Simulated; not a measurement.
# TeCe2O2, r2SCAN with spin-orbit coupling: a self-consistent calculation at fixed positions

Program: an electronic-structure code (development build), plane waves with its own PAW datasets. The cell matches entry 2106027 of the Crystallography Open Database, at 1.023 times its volume per atom.

## Input

Lengths are in Å, energies in eV and positions fractional. Keys for the starting density, mixing and convergence are left out.

```yaml
crystal:
  lattice:
    - [0.0, 4.101094, 0.0]
    - [4.101094, 0.0, 0.0]
    - [2.050547, 2.050547, -6.500493]
  atoms:
    - { symbol: Te, position: [0.0, 0.0, 0.0] }
    - { symbol: Ce, position: [0.344, 0.344, 0.312], spin: 1, spin_axis: [0.28808, 0.28808, -0.91325] }
    - { symbol: Ce, position: [0.656, 0.656, 0.688], spin: 1, spin_axis: [0.28808, 0.28808, -0.91325] }
    - { symbol: O, position: [0.25, 0.75, 0.5] }
    - { symbol: O, position: [0.75, 0.25, 0.5] }
kpoints:
  mp_grid: { grid: [5, 5, 3], shift: [0.0, 0.0, 0.0] }
magnetization:
  noncollinear: true
  spin_orbit: true
scf:
  occupations: { method: fermi_dirac }
hamiltonian:
  pseudopotentials: { kind: paw_fr }
  xc: r2scan
basis:
  ecutwfc: 500
```

## Result

- Free energy: -21281.4931 eV per cell, -4256.2986 eV per atom (its zero depends on the PAW datasets)
- Energy extrapolated to zero smearing: -21281.4709 eV per cell
- Valence electrons: 52
- k-points at the start of the run: 24
- Spin: spinor wavefunctions
- Total spin moment of the cell: about (0.6, 0.6, -1.8) μB

Electrons near each atom are the smooth valence density's integral over a sphere (radii in Å: Te 1.40, Ce 1.40, O 0.95). The spheres may overlap, only waves up to 11 Å⁻¹ are summed, and the values aren't ionic charges. The spin moments are the program's own, under a smooth weight round each atom that overlaps its neighbours', so an atom can show some of a neighbour's spin and they needn't add up to the total.

| Atom | Electrons | Spin moment (x, y, z), μB |
|---|---|---|
| Te 1 | 14.23 | 0.00, 0.00, 0.01 |
| Ce 2 | 9.31 | 0.26, 0.26, -0.81 |
| Ce 3 | 9.31 | 0.26, 0.26, -0.81 |
| O 4 | 5.72 | 0.00, 0.00, 0.00 |
| O 5 | 5.72 | 0.00, 0.00, 0.00 |

Long-wave Fourier components of the smooth valence density, as its integral over the cell times exp(-iG·r), in electrons:

| h k l | d, Å | Re | Im |
|---|---|---|---|
| 0 0 1 | 6.500 | -4.54 | 0.00 |
| 0 1 0 | 3.911 | 4.27 | 0.00 |
| 0 1 1 | 3.911 | 4.27 | 0.00 |
| 1 0 0 | 3.911 | 4.27 | 0.00 |
| 1 0 1 | 3.911 | 4.27 | 0.00 |
| 0 0 2 | 3.250 | 12.3 | 0.00 |
| 0 1 2 | 2.979 | 18.3 | 0.00 |
| 0 1 -1 | 2.979 | 18.3 | 0.00 |
| 1 0 2 | 2.979 | 18.3 | 0.00 |
| 1 0 -1 | 2.979 | 18.3 | 0.00 |
| 1 1 1 | 2.900 | 8.87 | 0.00 |
| 1 -1 0 | 2.900 | 8.88 | 0.00 |
| 1 1 0 | 2.648 | 13.9 | 0.00 |
| 1 1 2 | 2.648 | 13.9 | 0.00 |

This state isn't known to be the ground state. An open f shell has many self-consistent states, and a run often ends in a higher one.
